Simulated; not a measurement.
# C8As7, a composed functional: a self-consistent calculation at fixed positions

Program: an electronic-structure code (development build), plane waves with its own PAW datasets. The cell is a crystal's, with a point defect. It was generated, and needn't be a real material.

## Input

Lengths are in Å, energies in eV and positions fractional. Keys for the starting density, mixing and convergence are left out.

```yaml
crystal:
  lattice:
    - [5.311398, -0.119577, 0.021632]
    - [-0.108219, 4.905141, 0.035329]
    - [0.82978, 0.046165, 9.399559]
  atoms:
    - { symbol: C, position: [0.91244, 0.366781, 0.323276] }
    - { symbol: C, position: [0.600768, 0.854883, 0.154812] }
    - { symbol: C, position: [0.075239, 0.544046, 0.669691] }
    - { symbol: C, position: [0.380817, 0.093809, 0.824818] }
    - { symbol: C, position: [0.160972, 0.654772, 0.063553] }
    - { symbol: C, position: [0.326684, 0.165696, 0.450136] }
    - { symbol: C, position: [0.83857, 0.366157, 0.952931] }
    - { symbol: C, position: [0.706791, 0.791076, 0.549291] }
    - { symbol: As, position: [0.488196, 0.45933, 0.176057] }
    - { symbol: As, position: [0.948938, 0.058566, 0.719953] }
    - { symbol: As, position: [0.501413, 0.584612, 0.823836] }
    - { symbol: As, position: [0.184493, 0.193087, 0.108466] }
    - { symbol: As, position: [0.3459, 0.691638, 0.372267] }
    - { symbol: As, position: [0.771083, 0.837471, 0.889536] }
    - { symbol: As, position: [0.69725, 0.304839, 0.593962] }
kpoints:
  mp_grid: { grid: [4, 4, 2], shift: [0.0, 0.0, 0.5] }
magnetization:
  spin_polarized: false
scf:
  occupations: { method: fermi_dirac }
  lower_state_search: "off"
hamiltonian:
  pseudopotentials: { kind: paw }
  xc: { exchange: rpbe, correlation: pbe }
total_charge: 1
basis:
  ecutwfc: 420
```

## Result

- Free energy: -36013.4272 eV per cell, -2400.8951 eV per atom (its zero depends on the PAW datasets)
- Energy extrapolated to zero smearing: -36013.2570 eV per cell
- Valence electrons: 136
- k-points at the start of the run: 16
- Spin: not polarised

Electrons near each atom are the smooth valence density's integral over a sphere (radii in Å: C 1.06, As 1.40). The spheres may overlap, only waves up to 11 Å⁻¹ are summed, and the values aren't ionic charges.

| Atom | Electrons |
|---|---|
| C 1 | 2.96 |
| C 2 | 3.24 |
| C 3 | 3.05 |
| C 4 | 3.09 |
| C 5 | 3.13 |
| C 6 | 3.00 |
| C 7 | 3.11 |
| C 8 | 3.07 |
| As 9 | 14.45 |
| As 10 | 14.39 |
| As 11 | 14.26 |
| As 12 | 13.90 |
| As 13 | 13.76 |
| As 14 | 14.77 |
| As 15 | 13.90 |

Long-wave Fourier components of the smooth valence density, as its integral over the cell times exp(-iG·r), in electrons:

| h k l | d, Å | Re | Im |
|---|---|---|---|
| 0 0 1 | 9.395 | 10.6 | 11.6 |
| 1 0 0 | 5.285 | -16.3 | 5.95 |
| 0 1 0 | 4.901 | -11.0 | -2.55 |
| 1 0 1 | 4.800 | -30.8 | 9.20 |
| 0 0 2 | 4.698 | -14.0 | -4.58 |
| 1 0 -1 | 4.434 | 30.6 | -15.1 |
| 0 1 1 | 4.371 | -1.20 | 18.1 |
| 0 1 -1 | 4.320 | 3.86 | -10.2 |
| 1 0 2 | 3.684 | 2.81 | -7.95 |
| 1 -1 0 | 3.678 | 28.3 | 18.2 |
| 1 1 0 | 3.514 | 25.0 | -8.02 |
| 1 -1 1 | 3.489 | 26.6 | 10.1 |
| 0 1 2 | 3.416 | -33.4 | -1.72 |
| 1 1 1 | 3.372 | -21.3 | 6.19 |

This state isn't known to be the ground state.
